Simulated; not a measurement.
# ScO, PBE: a self-consistent calculation at fixed positions

Program: an electronic-structure code (development build), plane waves with its own PAW datasets. The cell is a known structure type with other elements put in, then strained and with its atoms displaced. It was generated, and needn't be a real material.

## Input

Lengths are in Å, energies in eV and positions fractional. Keys for the starting density, mixing and convergence are left out.

```yaml
crystal:
  lattice:
    - [2.962126, -0.063551, 0.022371]
    - [-0.063551, 3.009321, 0.025869]
    - [0.022371, 0.025869, 3.047083]
  atoms:
    - { symbol: Sc, position: [0.498969, 0.488858, 0.48244] }
    - { symbol: O, position: [0.979944, 0.01117, 0.028983] }
kpoints:
  mp_grid: { grid: [6, 6, 6], shift: [0.5, 0.5, 0.0] }
magnetization:
  spin_polarized: false
scf:
  occupations: { method: cold, width: 0.0293 }
  lower_state_search: "off"
hamiltonian:
  pseudopotentials: { kind: paw }
  xc: pbe
basis:
  ecutwfc: 420
```

## Result

- Free energy: -2704.7862 eV per cell, -1352.3931 eV per atom (its zero depends on the PAW datasets)
- Energy extrapolated to zero smearing: -2704.7862 eV per cell
- Valence electrons: 17
- k-points at the start of the run: 108
- Spin: not polarised

Electrons near each atom are the smooth valence density's integral over a sphere (radii in Å: Sc 1.40, O 0.95). The spheres may overlap, only waves up to 11 Å⁻¹ are summed, and the values aren't ionic charges.

| Atom | Electrons |
|---|---|
| Sc 1 | 9.52 |
| O 2 | 5.54 |

Long-wave Fourier components of the smooth valence density, as the integral over the cell of the density times exp(-iG·r), in electrons:

| h k l | d, Å | Re | Im |
|---|---|---|---|
| 0 0 1 | 3.046 | -1.95 | -1.56 |
| 0 1 0 | 3.007 | -1.88 | -0.78 |
| 1 0 0 | 2.960 | -1.84 | 0.53 |
| 0 1 1 | 2.159 | 7.71 | 0.00 |
| 1 -1 0 | 2.156 | 7.75 | 0.35 |
| 1 0 1 | 2.139 | 7.72 | 0.34 |
| 0 1 -1 | 2.122 | 7.68 | 0.18 |
| 1 0 -1 | 2.107 | 7.41 | 0.51 |
| 1 1 0 | 2.066 | 7.36 | 0.50 |
| 1 -1 -1 | 1.761 | -1.07 | 1.44 |
| 1 -1 1 | 1.759 | -0.94 | -0.12 |
| 1 1 1 | 1.728 | -0.88 | -0.88 |
| 1 1 -1 | 1.692 | -0.95 | 0.61 |
| 0 0 2 | 1.523 | 4.19 | -0.08 |

This state isn't known to be the ground state.
